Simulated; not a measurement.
# Au2Y2K4, PBE: a self-consistent calculation at fixed positions

Program: an electronic-structure code (development build), plane waves with its own PAW datasets. The cell is a known structure type with other elements put in, then strained and with its atoms displaced. It was generated, and needn't be a real material.

## Input

Lengths are in Å, energies in eV and positions fractional. Keys for the starting density, mixing and convergence are left out.

```yaml
crystal:
  lattice:
    - [5.065442, 3.847521, 0.021191]
    - [5.117141, -3.915942, 0.022232]
    - [-0.027366, 0.000869, -6.516694]
  atoms:
    - { symbol: Au, position: [0.552834, 0.476788, 0.986049] }
    - { symbol: Au, position: [0.510511, 0.510636, 0.513256] }
    - { symbol: "Y", position: [0.253925, 0.765133, 0.741537] }
    - { symbol: "Y", position: [0.768473, 0.240305, 0.255519] }
    - { symbol: K, position: [0.67008, 0.989437, 0.760858] }
    - { symbol: K, position: [0.292234, 0.045463, 0.246357] }
    - { symbol: K, position: [0.998072, 0.699238, 0.217684] }
    - { symbol: K, position: [0.039283, 0.293368, 0.763366] }
kpoints:
  mp_grid: { grid: [3, 3, 3], shift: [0.0, 0.0, 0.5] }
magnetization:
  spin_polarized: false
scf:
  occupations: { method: fermi_dirac }
  lower_state_search: "off"
hamiltonian:
  pseudopotentials: { kind: paw }
  xc: pbe
basis:
  ecutwfc: 420
```

## Result

- Free energy: -40143.2644 eV per cell, -5017.9080 eV per atom (its zero depends on the PAW datasets)
- Energy extrapolated to zero smearing: -40143.1352 eV per cell
- Valence electrons: 96
- k-points at the start of the run: 14
- Spin: not polarised

Electrons near each atom are the smooth valence density's integral over a sphere (radii in Å: Au 1.40, Y 1.40, K 1.40). The spheres may overlap, only waves up to 11 Å⁻¹ are summed, and the values aren't ionic charges.

| Atom | Electrons |
|---|---|
| Au 1 | 17.93 |
| Au 2 | 17.95 |
| Y 3 | 9.06 |
| Y 4 | 9.10 |
| K 5 | 7.90 |
| K 6 | 7.90 |
| K 7 | 7.89 |
| K 8 | 7.90 |

Long-wave Fourier components of the smooth valence density, as its integral over the cell times exp(-iG·r), in electrons:

| h k l | d, Å | Re | Im |
|---|---|---|---|
| 0 0 1 | 6.516 | 2.07 | 3.02 |
| 0 1 0 | 6.213 | -21.9 | -3.08 |
| 1 0 0 | 6.134 | -22.8 | 4.19 |
| 1 1 0 | 5.091 | 34.5 | -6.00 |
| 0 1 -1 | 4.509 | 4.61 | -0.89 |
| 0 1 1 | 4.485 | -4.36 | -4.46 |
| 1 0 -1 | 4.478 | -1.40 | 9.28 |
| 1 0 1 | 4.455 | 6.16 | -0.81 |
| 1 1 -1 | 4.028 | -3.11 | -0.90 |
| 1 1 1 | 3.995 | -0.21 | 1.42 |
| 1 -1 0 | 3.881 | 9.22 | -6.05 |
| 1 -1 1 | 3.335 | -20.6 | -5.28 |
| 1 -1 -1 | 3.334 | 17.6 | -7.34 |
| 0 0 2 | 3.258 | -7.34 | -0.89 |

This state isn't known to be the ground state.
